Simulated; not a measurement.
# VN2Be2, r2SCAN0: a self-consistent calculation at fixed positions

Program: an electronic-structure code (development build), plane waves with its own PAW datasets. The cell is a known structure type with other elements put in, at an estimated volume. It was generated, and needn't be a real material.

## Input

Lengths are in Å, energies in eV and positions fractional. Keys for the starting density, mixing and convergence are left out.

```yaml
crystal:
  lattice:
    - [1.461884, 2.532052, 0.0]
    - [-1.461884, 2.532052, 0.0]
    - [0.0, 0.0, 5.033712]
  atoms:
    - { symbol: V, position: [0.0, 0.0, 0.0], spin: 2.0 }
    - { symbol: "N", position: [0.33333, 0.33334, 0.2759] }
    - { symbol: "N", position: [0.66667, 0.66666, 0.7241] }
    - { symbol: Be, position: [0.33333, 0.33334, 0.622] }
    - { symbol: Be, position: [0.66667, 0.66666, 0.378] }
kpoints:
  mp_grid: { grid: [7, 7, 4], shift: [0, 0, 0] }
magnetization:
  spin_polarized: true
scf:
  occupations: { method: fermi_dirac }
hamiltonian:
  pseudopotentials: { kind: paw }
  xc: r2scan0
basis:
  ecutwfc: 500
```

## Result

- Free energy: -3876.6603 eV per cell, -775.3321 eV per atom (its zero depends on the PAW datasets)
- Energy extrapolated to zero smearing: -3876.6603 eV per cell
- Valence electrons: 27
- k-points at the start of the run: 28
- Spin: collinear
- Total spin moment of the cell: about 3.0 μB

Electrons near each atom are the smooth valence density's integral over a sphere (radii in Å: V 1.40, N 1.02, Be 1.31). The spheres may overlap, only waves up to 11 Å⁻¹ are summed, and the values aren't ionic charges. The spin moments are the program's own, from other spheres that don't overlap.

| Atom | Electrons | Spin moment, μB |
|---|---|---|
| V 1 | 12.65 | 2.25 |
| N 2 | 5.24 | 0.06 |
| N 3 | 5.24 | 0.06 |
| Be 4 | 3.79 | 0.00 |
| Be 5 | 3.79 | 0.00 |

Long-wave Fourier components of the smooth valence density, as its integral over the cell times exp(-iG·r), in electrons:

| h k l | d, Å | Re | Im |
|---|---|---|---|
| 0 0 1 | 5.034 | 7.60 | 0.00 |
| 0 1 0 | 2.532 | 4.02 | 0.00 |
| 1 0 0 | 2.532 | 4.02 | 0.00 |
| 1 1 0 | 2.532 | 4.02 | 0.00 |
| 0 0 2 | 2.517 | 1.74 | 0.00 |
| 0 1 1 | 2.262 | 3.09 | 0.00 |
| 0 1 -1 | 2.262 | 11.5 | 0.00 |
| 1 0 1 | 2.262 | 3.09 | 0.00 |
| 1 0 -1 | 2.262 | 11.5 | 0.00 |
| 1 1 1 | 2.262 | 11.5 | 0.00 |
| 1 1 -1 | 2.262 | 3.09 | 0.00 |
| 0 1 2 | 1.785 | 7.56 | 0.00 |
| 0 1 -2 | 1.785 | 5.65 | 0.00 |
| 1 0 2 | 1.785 | 7.56 | 0.00 |

This state isn't known to be the ground state. A hybrid can settle in a wrong state on a partly filled d or f shell, so these values are doubtful.
